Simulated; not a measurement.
# NaN, PBE: a self-consistent calculation at fixed positions

Program: an electronic-structure code (development build), plane waves with its own PAW datasets. The cell is a known structure type with other elements put in, then strained and with its atoms displaced. It was generated, and needn't be a real material.

## Input

Lengths are in Å, energies in eV and positions fractional. Keys for the starting density, mixing and convergence are left out.

```yaml
crystal:
  lattice:
    - [0.008087, 2.202693, 2.213291]
    - [2.249359, 0.028997, 2.19238]
    - [2.274605, 2.207029, 0.003751]
  atoms:
    - { symbol: Na, position: [0.009005, 0.993036, 0.999153] }
    - { symbol: "N", position: [0.546969, 0.45596, 0.448697] }
kpoints:
  mp_grid: { grid: [7, 7, 7], shift: [0.5, 0.0, 0.0] }
magnetization:
  spin_polarized: false
scf:
  occupations: { method: fermi_dirac }
  lower_state_search: "off"
hamiltonian:
  pseudopotentials: { kind: paw }
  xc: pbe
basis:
  ecutwfc: 420
```

## Result

- Free energy: -1866.4688 eV per cell, -933.2344 eV per atom (its zero depends on the PAW datasets)
- Energy extrapolated to zero smearing: -1866.4111 eV per cell
- Valence electrons: 14
- k-points at the start of the run: 172
- Spin: not polarised

Electrons near each atom are the smooth valence density's integral over a sphere (radii in Å: Na 1.40, N 1.02). The spheres may overlap, only waves up to 11 Å⁻¹ are summed, and the values aren't ionic charges.

| Atom | Electrons |
|---|---|
| Na 1 | 9.02 |
| N 2 | 4.43 |

Long-wave Fourier components of the smooth valence density, as its integral over the cell times exp(-iG·r), in electrons:

| h k l | d, Å | Re | Im |
|---|---|---|---|
| 1 1 1 | 2.575 | 3.51 | -0.90 |
| 0 0 1 | 2.568 | 3.53 | -0.87 |
| 1 0 0 | 2.562 | 3.49 | 0.47 |
| 0 1 0 | 2.530 | 3.47 | -0.50 |
| 0 1 1 | 2.258 | 7.75 | 1.66 |
| 1 1 0 | 2.201 | 7.99 | -0.12 |
| 1 0 1 | 2.190 | 7.95 | -0.22 |
| 1 1 2 | 1.584 | 5.21 | 0.69 |
| 1 0 -1 | 1.582 | 5.21 | -0.95 |
| 1 2 1 | 1.570 | 5.19 | 0.79 |
| 2 1 1 | 1.561 | 5.32 | -0.26 |
| 1 -1 0 | 1.560 | 5.13 | -1.04 |
| 0 1 -1 | 1.544 | 5.24 | 0.11 |
| 0 1 2 | 1.362 | 3.03 | -0.41 |

This state isn't known to be the ground state.
